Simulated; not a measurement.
# SbMgCu, PBE: a self-consistent calculation at fixed positions

Program: an electronic-structure code (development build), plane waves with its own PAW datasets. The cell is strained, with displaced atoms. It was generated, and needn't be a real material.

## Input

Lengths are in Å, energies in eV and positions fractional. Keys for the starting density, mixing and convergence are left out.

```yaml
crystal:
  lattice:
    - [0.018058, 3.026902, 3.010121]
    - [3.056185, 0.00121, 3.026968]
    - [3.041182, 3.028745, 0.016214]
  atoms:
    - { symbol: Sb, position: [0.026252, 0.018712, 0.952107] }
    - { symbol: Mg, position: [0.474074, 0.48576, 0.513169] }
    - { symbol: Cu, position: [0.221667, 0.27161, 0.222915] }
kpoints:
  mp_grid: { grid: [5, 5, 5], shift: [0.0, 0.0, 0.5] }
magnetization:
  spin_polarized: false
scf:
  occupations: { method: fermi_dirac }
  lower_state_search: "off"
hamiltonian:
  pseudopotentials: { kind: paw }
  xc: pbe
basis:
  ecutwfc: 420
```

## Result

- Free energy: -15033.9680 eV per cell, -5011.3227 eV per atom (its zero depends on the PAW datasets)
- Energy extrapolated to zero smearing: -15033.9595 eV per cell
- Valence electrons: 44
- k-points at the start of the run: 63
- Spin: not polarised

Electrons near each atom are the smooth valence density's integral over a sphere (radii in Å: Sb 1.40, Mg 1.40, Cu 1.40). The spheres may overlap, only waves up to 11 Å⁻¹ are summed, and the values aren't ionic charges.

| Atom | Electrons |
|---|---|
| Sb 1 | 13.36 |
| Mg 2 | 9.14 |
| Cu 3 | 18.88 |

Long-wave Fourier components of the smooth valence density, as the integral over the cell of the density times exp(-iG·r), in electrons:

| h k l | d, Å | Re | Im |
|---|---|---|---|
| 1 1 1 | 3.507 | -0.70 | 14.1 |
| 0 1 0 | 3.506 | 0.32 | -17.3 |
| 0 0 1 | 3.482 | 4.66 | -11.7 |
| 1 0 0 | 3.480 | 5.15 | -18.1 |
| 0 1 1 | 3.039 | 1.31 | 1.18 |
| 1 0 1 | 3.027 | 2.22 | -3.22 |
| 1 1 0 | 3.010 | 0.83 | -1.32 |
| 1 2 1 | 2.151 | 24.0 | 1.84 |
| 1 1 2 | 2.146 | 23.0 | 6.96 |
| 1 -1 0 | 2.144 | 23.6 | 3.83 |
| 0 1 -1 | 2.135 | 22.9 | -5.10 |
| 2 1 1 | 2.134 | 22.8 | 5.58 |
| 1 0 -1 | 2.127 | 23.2 | -1.25 |
| 1 2 2 | 1.837 | 2.33 | -10.1 |

This state isn't known to be the ground state.
